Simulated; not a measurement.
# Bi4I4S3, PBE: a self-consistent calculation at fixed positions

Program: an electronic-structure code (development build), plane waves with its own PAW datasets. The cell is a crystal's, with a point defect. It was generated, and needn't be a real material.

## Input

Lengths are in Å, energies in eV and positions fractional. Keys for the starting density, mixing and convergence are left out.

```yaml
crystal:
  lattice:
    - [8.555108, 6.8e-05, 0.168715]
    - [8.2e-05, 10.054369, -0.100131]
    - [0.082563, -0.040842, 4.167382]
  atoms:
    - { symbol: Bi, position: [0.121612, 0.124653, 0.247156] }
    - { symbol: Bi, position: [0.866286, 0.872806, 0.735074] }
    - { symbol: Bi, position: [0.623071, 0.366585, 0.272832] }
    - { symbol: Bi, position: [0.374744, 0.628587, 0.752925] }
    - { symbol: I, position: [0.475356, 0.822711, 0.24161] }
    - { symbol: I, position: [0.529176, 0.184735, 0.75657] }
    - { symbol: I, position: [0.986623, 0.675801, 0.255439] }
    - { symbol: I, position: [0.026399, 0.317139, 0.744754] }
    - { symbol: S, position: [0.163846, 0.962343, 0.721951] }
    - { symbol: S, position: [0.337721, 0.458516, 0.256371] }
    - { symbol: S, position: [0.684043, 0.544878, 0.74208] }
kpoints:
  mp_grid: { grid: [2, 2, 4], shift: [0.0, 0.0, 0.0] }
magnetization:
  spin_polarized: false
scf:
  occupations: { method: fermi_dirac }
  lower_state_search: "off"
hamiltonian:
  pseudopotentials: { kind: paw }
  xc: pbe
basis:
  ecutwfc: 420
```

## Result

- Free energy: -82345.6436 eV per cell, -7485.9676 eV per atom (its zero depends on the PAW datasets)
- Energy extrapolated to zero smearing: -82345.6270 eV per cell
- Valence electrons: 146
- k-points at the start of the run: 12
- Spin: not polarised

Electrons near each atom are the smooth valence density's integral over a sphere (radii in Å: Bi 1.40, I 1.40, S 1.32). The spheres may overlap, only waves up to 11 Å⁻¹ are summed, and the values aren't ionic charges.

| Atom | Electrons |
|---|---|
| Bi 1 | 12.74 |
| Bi 2 | 12.62 |
| Bi 3 | 12.74 |
| Bi 4 | 12.68 |
| I 5 | 15.12 |
| I 6 | 15.15 |
| I 7 | 15.06 |
| I 8 | 15.13 |
| S 9 | 5.27 |
| S 10 | 5.29 |
| S 11 | 5.21 |

Long-wave Fourier components of the smooth valence density, as its integral over the cell times exp(-iG·r), in electrons:

| h k l | d, Å | Re | Im |
|---|---|---|---|
| 0 1 0 | 10.053 | -4.99 | 0.65 |
| 1 0 0 | 8.550 | -2.45 | -4.60 |
| 1 1 0 | 6.515 | 6.50 | -2.81 |
| 1 -1 0 | 6.511 | 6.69 | -4.03 |
| 0 2 0 | 5.027 | -25.5 | 1.90 |
| 1 2 0 | 4.334 | -18.8 | -4.71 |
| 1 -2 0 | 4.332 | 18.6 | -1.70 |
| 2 0 0 | 4.275 | 42.2 | -5.78 |
| 0 0 1 | 4.164 | -2.78 | 3.88 |
| 2 1 0 | 3.935 | -37.7 | -5.30 |
| 2 -1 0 | 3.933 | 40.4 | -1.79 |
| 0 1 -1 | 3.874 | -12.3 | -2.68 |
| 0 1 1 | 3.821 | 13.9 | 3.30 |
| 1 0 1 | 3.804 | -6.45 | 0.32 |

This state isn't known to be the ground state.
